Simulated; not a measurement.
# Lu2N2, PBE: a self-consistent calculation at fixed positions

Program: an electronic-structure code (development build), plane waves with its own PAW datasets. The cell is strained, with displaced atoms. It was generated, and needn't be a real material.

## Input

Lengths are in Å, energies in eV and positions fractional. Keys for the starting density, mixing and convergence are left out.

```yaml
crystal:
  lattice:
    - [-2.333918, -0.034131, 2.385735]
    - [2.330986, -0.037095, 2.382803]
    - [-0.002964, 4.677999, -0.071227]
  atoms:
    - { symbol: Lu, position: [0.999415, 0.017528, 0.959528] }
    - { symbol: Lu, position: [0.48935, 0.439418, 0.55809] }
    - { symbol: "N", position: [0.012866, 0.051959, 0.457981] }
    - { symbol: "N", position: [0.343349, 0.495279, 0.978375] }
kpoints:
  mp_grid: { grid: [5, 5, 4], shift: [0.0, 0.5, 0.0] }
magnetization:
  spin_polarized: false
scf:
  occupations: { method: fermi_dirac }
  lower_state_search: "off"
hamiltonian:
  pseudopotentials: { kind: paw }
  xc: pbe
basis:
  ecutwfc: 420
```

## Result

- Free energy: -30237.1398 eV per cell, -7559.2849 eV per atom (its zero depends on the PAW datasets)
- Energy extrapolated to zero smearing: -30237.1396 eV per cell
- Valence electrons: 60
- k-points at the start of the run: 51
- Spin: not polarised

Electrons near each atom are the smooth valence density's integral over a sphere (radii in Å: Lu 1.40, N 1.02). The spheres may overlap, only waves up to 11 Å⁻¹ are summed, and the values aren't ionic charges.

| Atom | Electrons |
|---|---|
| Lu 1 | 23.59 |
| Lu 2 | 23.52 |
| N 3 | 4.94 |
| N 4 | 5.11 |

Long-wave Fourier components of the smooth valence density, as its integral over the cell times exp(-iG·r), in electrons:

| h k l | d, Å | Re | Im |
|---|---|---|---|
| 0 0 1 | 4.676 | 0.79 | 12.2 |
| 1 0 0 | 3.336 | 1.79 | -4.69 |
| 0 1 0 | 3.332 | 0.97 | -10.2 |
| 0 1 -1 | 2.742 | 21.3 | 7.45 |
| 1 0 -1 | 2.742 | 25.4 | 1.42 |
| 1 0 1 | 2.690 | 26.5 | -4.10 |
| 0 1 1 | 2.686 | 25.7 | 2.24 |
| 1 1 0 | 2.383 | 32.0 | 6.10 |
| 0 0 2 | 2.338 | 28.4 | -0.47 |
| 1 -1 0 | 2.332 | 32.3 | 0.12 |
| 1 1 -1 | 2.150 | 3.01 | -11.2 |
| 1 1 1 | 2.098 | -1.44 | 3.44 |
| 1 -1 1 | 2.088 | 1.08 | 14.0 |
| 1 -1 -1 | 2.086 | -0.75 | -0.84 |

This state isn't known to be the ground state.
